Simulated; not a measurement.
# O8Li6V2, PBEsol: a self-consistent calculation at fixed positions

Program: an electronic-structure code (development build), plane waves with its own PAW datasets. The cell matches entry 1528868 of the Crystallography Open Database, at 1.027 times its volume per atom.

## Input

Lengths are in Å, energies in eV and positions fractional. Keys for the starting density, mixing and convergence are left out.

```yaml
crystal:
  lattice:
    - [6.38173026, 0.0, 0.0]
    - [0.0, 5.49406456, 0.0]
    - [0.0, 0.0, 4.99055967]
  atoms:
    - { symbol: O, position: [0.5, 0.1736, 0.8478] }
    - { symbol: O, position: [0.0, 0.8264, 0.3478] }
    - { symbol: O, position: [0.2239, 0.6804, 0.891] }
    - { symbol: O, position: [0.2761, 0.3196, 0.391] }
    - { symbol: O, position: [0.7761, 0.6804, 0.891] }
    - { symbol: O, position: [0.7239, 0.3196, 0.391] }
    - { symbol: Li, position: [0.5, 0.8326, 0.9848] }
    - { symbol: Li, position: [0.0, 0.1674, 0.4848] }
    - { symbol: V, position: [0.0, 0.82961, 0.0] }
    - { symbol: V, position: [0.5, 0.17039, 0.5] }
    - { symbol: O, position: [0.0, 0.1296, 0.8952] }
    - { symbol: O, position: [0.5, 0.8704, 0.3952] }
    - { symbol: Li, position: [0.247, 0.3315, 0.9872] }
    - { symbol: Li, position: [0.253, 0.6685, 0.4872] }
    - { symbol: Li, position: [0.753, 0.3315, 0.9872] }
    - { symbol: Li, position: [0.747, 0.6685, 0.4872] }
kpoints:
  mp_grid: { grid: [3, 4, 4], shift: [0.5, 0.5, 0.0] }
magnetization:
  spin_polarized: false
scf:
  occupations: { method: fermi_dirac }
hamiltonian:
  pseudopotentials: { kind: paw }
  xc: pbesol
basis:
  ecutwfc: 420
```

## Result

- Free energy: -11493.2276 eV per cell, -718.3267 eV per atom (its zero depends on the PAW datasets)
- Energy extrapolated to zero smearing: -11493.2276 eV per cell
- Valence electrons: 92
- k-points at the start of the run: 12
- Spin: not polarised

Electrons near each atom are the smooth valence density's integral over a sphere (radii in Å: O 0.95, Li 1.40, V 1.40). The spheres may overlap, only waves up to 11 Å⁻¹ are summed, and the values aren't ionic charges.

| Atom | Electrons |
|---|---|
| O 1 | 5.71 |
| O 2 | 5.71 |
| O 3 | 5.70 |
| O 4 | 5.70 |
| O 5 | 5.70 |
| O 6 | 5.70 |
| Li 7 | 3.34 |
| Li 8 | 3.34 |
| V 9 | 14.58 |
| V 10 | 14.58 |
| O 11 | 5.71 |
| O 12 | 5.71 |
| Li 13 | 3.50 |
| Li 14 | 3.50 |
| Li 15 | 3.50 |
| Li 16 | 3.50 |

Long-wave Fourier components of the smooth valence density, as its integral over the cell times exp(-iG·r), in electrons:

| h k l | d, Å | Re | Im |
|---|---|---|---|
| 0 1 0 | 5.494 | 11.5 | 0.00 |
| 1 1 0 | 4.164 | 0.00 | 18.1 |
| 1 -1 0 | 4.164 | 0.00 | -18.1 |
| 1 0 1 | 3.931 | 19.9 | -0.38 |
| 1 0 -1 | 3.931 | 19.9 | 0.38 |
| 0 1 1 | 3.694 | 0.50 | 15.8 |
| 0 1 -1 | 3.694 | -0.50 | 15.8 |
| 1 1 1 | 3.197 | 7.77 | -0.65 |
| 1 1 -1 | 3.197 | 7.77 | 0.65 |
| 1 -1 1 | 3.197 | 7.77 | -0.65 |
| 1 -1 -1 | 3.197 | 7.77 | 0.65 |
| 2 0 0 | 3.191 | 14.0 | 0.00 |
| 2 1 0 | 2.759 | 29.3 | 0.00 |
| 2 -1 0 | 2.759 | 29.3 | 0.00 |

This state isn't known to be the ground state.
